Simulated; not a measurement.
# TlTi2F6Mo, a composed functional: a self-consistent calculation at fixed positions

Program: an electronic-structure code (development build), plane waves with its own PAW datasets. The cell is a known structure type with other elements put in, at an estimated volume. It was generated, and needn't be a real material.

## Input

Lengths are in Å, energies in eV and positions fractional. Keys for the starting density, mixing and convergence are left out.

```yaml
crystal:
  lattice:
    - [0.0, 4.16763, 4.16763]
    - [4.16763, 0.0, 4.16763]
    - [4.16763, 4.16763, 0.0]
  atoms:
    - { symbol: Tl, position: [0.5, 0.5, 0.5] }
    - { symbol: Ti, position: [0.25, 0.25, 0.25] }
    - { symbol: Ti, position: [0.75, 0.75, 0.75] }
    - { symbol: F, position: [0.782, 0.218, 0.218] }
    - { symbol: F, position: [0.218, 0.782, 0.218] }
    - { symbol: F, position: [0.218, 0.782, 0.782] }
    - { symbol: F, position: [0.782, 0.218, 0.782] }
    - { symbol: F, position: [0.218, 0.218, 0.782] }
    - { symbol: F, position: [0.782, 0.782, 0.218] }
    - { symbol: Mo, position: [0.0, 0.0, 0.0] }
kpoints:
  mp_grid: { grid: [2, 2, 2], shift: [0, 0, 0] }
magnetization:
  spin_polarized: false
scf:
  occupations: { method: fermi_dirac }
hamiltonian:
  pseudopotentials: { kind: paw }
  xc: { preset: r2scan0, exx: 0.333 }
basis:
  ecutwfc: 500
```

## Result

The hybrid ran on the mesh above. Its free energy and density were then corrected to a 4×4×4 mesh, by adding the change that an r2SCAN run showed between the two meshes.

- Free energy: -26269.5857 eV per cell, -2626.9586 eV per atom (its zero depends on the PAW datasets)
- Valence electrons: 93
- k-points at the start of the run: 3
- Spin: not polarised

Electrons near each atom are the smooth valence density's integral over a sphere (radii in Å: Tl 1.40, Ti 1.40, F 0.96, Mo 1.40). The spheres may overlap, only waves up to 11 Å⁻¹ are summed, and the values aren't ionic charges.

| Atom | Electrons |
|---|---|
| Tl 1 | 11.39 |
| Ti 2 | 10.43 |
| Ti 3 | 10.43 |
| F 4 | 6.88 |
| F 5 | 6.88 |
| F 6 | 6.88 |
| F 7 | 6.88 |
| F 8 | 6.88 |
| F 9 | 6.88 |
| Mo 10 | 14.97 |

Long-wave Fourier components of the smooth valence density, as its integral over the cell times exp(-iG·r), in electrons:

| h k l | d, Å | Re | Im |
|---|---|---|---|
| 0 0 1 | 4.812 | 8.34 | 0.00 |
| 0 1 0 | 4.812 | 8.34 | 0.00 |
| 1 0 0 | 4.812 | 8.34 | 0.00 |
| 1 1 1 | 4.812 | 8.34 | 0.00 |
| 0 1 1 | 4.168 | 14.4 | 0.00 |
| 1 0 1 | 4.168 | 14.4 | 0.00 |
| 1 1 0 | 4.168 | 14.4 | 0.00 |
| 0 1 -1 | 2.947 | 19.6 | 0.00 |
| 1 0 -1 | 2.947 | 19.6 | 0.00 |
| 1 1 2 | 2.947 | 19.6 | 0.00 |
| 1 2 1 | 2.947 | 19.6 | 0.00 |
| 1 -1 0 | 2.947 | 19.6 | 0.00 |
| 2 1 1 | 2.947 | 19.6 | 0.00 |
| 0 1 2 | 2.513 | -1.01 | 0.00 |

This state isn't known to be the ground state.
